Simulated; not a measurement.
# Mn2O4, r2SCAN +U: a self-consistent calculation at fixed positions

Program: an electronic-structure code (development build), plane waves with its own PAW datasets. The cell is a known structure type with other elements put in, at an estimated volume. It was generated, and needn't be a real material.

## Input

Lengths are in Å, energies in eV and positions fractional. Keys for the starting density, mixing and convergence are left out.

```yaml
crystal:
  lattice:
    - [4.36898707, 0.0, 0.0]
    - [0.0, 4.36898707, 0.0]
    - [0.0, 0.0, 2.87196097]
  atoms:
    - { symbol: Mn, position: [0.0, 0.0, 0.0], spin: 3.0 }
    - { symbol: Mn, position: [0.5, 0.5, 0.5], spin: 3.0 }
    - { symbol: O, position: [0.304, 0.304, 0.0] }
    - { symbol: O, position: [0.696, 0.696, 0.0] }
    - { symbol: O, position: [0.804, 0.196, 0.5] }
    - { symbol: O, position: [0.196, 0.804, 0.5] }
kpoints:
  mp_grid: { grid: [4, 4, 6], shift: [0.0, 0.0, 0.5] }
magnetization:
  spin_polarized: true
scf:
  occupations: { method: fermi_dirac, width: 0.0193 }
hamiltonian:
  pseudopotentials: { kind: paw }
  xc: r2scan
  hubbard:
    projectors: all-electron-ortho-atomic
    sites: [{ species: Mn, l: d, u_eff: 5.5 }]
basis:
  ecutwfc: 500
```

## Result

- Free energy: -10076.9683 eV per cell, -1679.4947 eV per atom (its zero depends on the PAW datasets)
- Energy extrapolated to zero smearing: -10076.9681 eV per cell
- Valence electrons: 54
- k-points at the start of the run: 18
- Spin: collinear
- Total spin moment of the cell: about 6.0 μB

Electrons near each atom are the smooth valence density's integral over a sphere (radii in Å: Mn 1.40, O 0.95). The spheres may overlap, only waves up to 11 Å⁻¹ are summed, and the values aren't ionic charges. The spin moments are the program's own, from other spheres that don't overlap.

| Atom | Electrons | Spin moment, μB |
|---|---|---|
| Mn 1 | 15.90 | 2.89 |
| Mn 2 | 15.90 | 2.89 |
| O 3 | 5.82 | -0.15 |
| O 4 | 5.82 | -0.15 |
| O 5 | 5.82 | -0.15 |
| O 6 | 5.82 | -0.15 |

Long-wave Fourier components of the smooth valence density, as its integral over the cell times exp(-iG·r), in electrons:

| h k l | d, Å | Re | Im |
|---|---|---|---|
| 1 1 0 | 3.089 | 22.4 | 0.00 |
| 1 -1 0 | 3.089 | 22.4 | 0.00 |
| 0 1 1 | 2.400 | 12.4 | 0.00 |
| 0 1 -1 | 2.400 | 12.4 | 0.00 |
| 1 0 1 | 2.400 | 12.4 | 0.00 |
| 1 0 -1 | 2.400 | 12.4 | 0.00 |
| 0 2 0 | 2.184 | 5.63 | 0.00 |
| 2 0 0 | 2.184 | 5.63 | 0.00 |
| 1 1 1 | 2.103 | -11.6 | 0.00 |
| 1 1 -1 | 2.103 | -11.6 | 0.00 |
| 1 -1 1 | 2.103 | 11.6 | 0.00 |
| 1 -1 -1 | 2.103 | 11.6 | 0.00 |
| 1 2 0 | 1.954 | 7.03 | 0.00 |
| 1 -2 0 | 1.954 | -7.03 | 0.00 |

This state isn't known to be the ground state.
